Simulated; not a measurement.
# S5Co2Zr5, PBE: a self-consistent calculation at fixed positions

Program: an electronic-structure code (development build), plane waves with its own PAW datasets. The cell is a known structure type with other elements put in, then strained and with its atoms displaced. It was generated, and needn't be a real material.

## Input

Lengths are in Å, energies in eV and positions fractional. Keys for the starting density, mixing and convergence are left out.

```yaml
crystal:
  lattice:
    - [0.038511, -0.039802, 6.028739]
    - [4.420396, -4.470258, 3.071953]
    - [4.39485, 4.483224, -3.015318]
  atoms:
    - { symbol: S, position: [0.015804, 0.301303, 0.321595] }
    - { symbol: S, position: [0.278642, 0.699162, 0.300088] }
    - { symbol: S, position: [0.980948, 0.694669, 0.680688] }
    - { symbol: S, position: [0.694186, 0.32226, 0.691727] }
    - { symbol: Co, position: [0.729343, 0.504687, 0.495852] }
    - { symbol: Co, position: [0.246303, 0.494024, 0.505931] }
    - { symbol: S, position: [0.513821, 0.029781, 0.979746] }
    - { symbol: Zr, position: [0.997619, 0.984915, 0.017893] }
    - { symbol: Zr, position: [0.528874, 0.985741, 0.415546] }
    - { symbol: Zr, position: [0.485315, 0.578035, 0.976117] }
    - { symbol: Zr, position: [0.086377, 0.979821, 0.586135] }
    - { symbol: Zr, position: [0.094194, 0.429687, 0.977433] }
kpoints:
  mp_grid: { grid: [4, 3, 3], shift: [0.5, 0.0, 0.0] }
magnetization:
  spin_polarized: false
scf:
  occupations: { method: fermi_dirac }
  lower_state_search: "off"
hamiltonian:
  pseudopotentials: { kind: paw }
  xc: pbe
basis:
  ecutwfc: 420
```

## Result

- Free energy: -35690.2397 eV per cell, -2974.1866 eV per atom (its zero depends on the PAW datasets)
- Energy extrapolated to zero smearing: -35690.0475 eV per cell
- Valence electrons: 124
- k-points at the start of the run: 18
- Spin: not polarised

Electrons near each atom are the smooth valence density's integral over a sphere (radii in Å: S 1.32, Co 1.39, Zr 1.40). The spheres may overlap, only waves up to 11 Å⁻¹ are summed, and the values aren't ionic charges.

| Atom | Electrons |
|---|---|
| S 1 | 5.49 |
| S 2 | 5.56 |
| S 3 | 5.66 |
| S 4 | 5.60 |
| Co 5 | 16.96 |
| Co 6 | 17.01 |
| S 7 | 5.20 |
| Zr 8 | 10.04 |
| Zr 9 | 9.96 |
| Zr 10 | 9.99 |
| Zr 11 | 9.99 |
| Zr 12 | 9.96 |

Long-wave Fourier components of the smooth valence density, as its integral over the cell times exp(-iG·r), in electrons:

| h k l | d, Å | Re | Im |
|---|---|---|---|
| 0 0 1 | 6.277 | -21.6 | 2.64 |
| 0 1 0 | 6.258 | -21.6 | 2.70 |
| 1 1 -1 | 5.024 | 7.42 | -4.40 |
| 1 1 0 | 5.006 | 8.97 | -2.60 |
| 1 0 0 | 4.963 | 6.77 | -8.59 |
| 1 0 -1 | 4.946 | 6.55 | -8.72 |
| 0 1 -1 | 4.457 | 14.6 | 2.45 |
| 0 1 1 | 4.407 | 14.8 | -4.14 |
| 1 2 -1 | 3.344 | -1.01 | 5.50 |
| 1 1 -2 | 3.332 | -2.84 | 12.4 |
| 1 2 0 | 3.328 | -1.28 | 7.87 |
| 1 1 1 | 3.316 | -0.94 | 6.80 |
| 1 0 1 | 3.313 | 0.20 | 2.26 |
| 1 0 -2 | 3.299 | -1.71 | 8.28 |

This state isn't known to be the ground state.
